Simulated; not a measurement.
# Dy4InSi4Ni2, r2SCAN: a self-consistent calculation at fixed positions

Program: an electronic-structure code (development build), plane waves with its own PAW datasets. The cell is a known structure type with other elements put in, then strained and with its atoms displaced. It was generated, and needn't be a real material.

## Input

Lengths are in Å, energies in eV and positions fractional. Keys for the starting density, mixing and convergence are left out.

```yaml
crystal:
  lattice:
    - [0.08096, 4.124574, -0.027274]
    - [7.934368, -1.914455, 0.121799]
    - [2.221059, 0.085876, -6.671529]
  atoms:
    - { symbol: Dy, position: [0.403817, 0.81613, 0.390425] }
    - { symbol: Dy, position: [0.592208, 0.176476, 0.618737] }
    - { symbol: Dy, position: [0.343458, 0.692145, 0.930266] }
    - { symbol: Dy, position: [0.654842, 0.307563, 0.060564] }
    - { symbol: In, position: [0.012357, 0.001087, 0.998477] }
    - { symbol: Si, position: [0.199734, 0.404464, 0.731588] }
    - { symbol: Si, position: [0.78523, 0.597114, 0.277492] }
    - { symbol: Si, position: [0.058059, 0.128288, 0.342154] }
    - { symbol: Si, position: [0.938364, 0.866585, 0.672091] }
    - { symbol: Ni, position: [0.212611, 0.432262, 0.358486] }
    - { symbol: Ni, position: [0.775727, 0.569337, 0.638887] }
kpoints:
  mp_grid: { grid: [5, 3, 3], shift: [0.5, 0.5, 0.0] }
magnetization:
  spin_polarized: false
scf:
  occupations: { method: fermi_dirac, width: 0.1098 }
  lower_state_search: standard
hamiltonian:
  pseudopotentials: { kind: paw }
  xc: r2scan
basis:
  ecutwfc: 500
```

## Result

- Free energy: -62320.5094 eV per cell, -5665.5009 eV per atom (its zero depends on the PAW datasets)
- Energy extrapolated to zero smearing: -62319.8183 eV per cell
- Valence electrons: 145
- k-points at the start of the run: 23
- Spin: not polarised

Electrons near each atom are the smooth valence density's integral over a sphere (radii in Å: Dy 1.40, In 1.40, Si 1.40, Ni 1.38). The spheres may overlap, only waves up to 11 Å⁻¹ are summed, and the values aren't ionic charges.

| Atom | Electrons |
|---|---|
| Dy 1 | 17.86 |
| Dy 2 | 17.87 |
| Dy 3 | 17.88 |
| Dy 4 | 17.85 |
| In 5 | 11.51 |
| Si 6 | 3.40 |
| Si 7 | 3.39 |
| Si 8 | 3.40 |
| Si 9 | 3.46 |
| Ni 10 | 17.71 |
| Ni 11 | 17.76 |

Long-wave Fourier components of the smooth valence density, as its integral over the cell times exp(-iG·r), in electrons:

| h k l | d, Å | Re | Im |
|---|---|---|---|
| 0 1 0 | 7.598 | -17.8 | 0.53 |
| 0 0 1 | 6.701 | -8.43 | 1.82 |
| 0 1 1 | 6.007 | 3.17 | -0.69 |
| 0 1 -1 | 4.407 | 10.3 | -2.04 |
| 1 0 0 | 4.011 | -21.5 | -0.82 |
| 1 -1 0 | 3.946 | -21.7 | -0.10 |
| 0 2 1 | 3.841 | 24.0 | 0.28 |
| 0 2 0 | 3.799 | -10.8 | -1.25 |
| 1 0 1 | 3.592 | -14.7 | -1.93 |
| 1 -1 -1 | 3.502 | -14.6 | -1.13 |
| 0 1 2 | 3.478 | -20.4 | -0.62 |
| 0 0 2 | 3.350 | 20.7 | 1.24 |
| 1 0 -1 | 3.308 | 27.0 | 1.17 |
| 1 -1 1 | 3.307 | 25.9 | -1.51 |

This state isn't known to be the ground state.
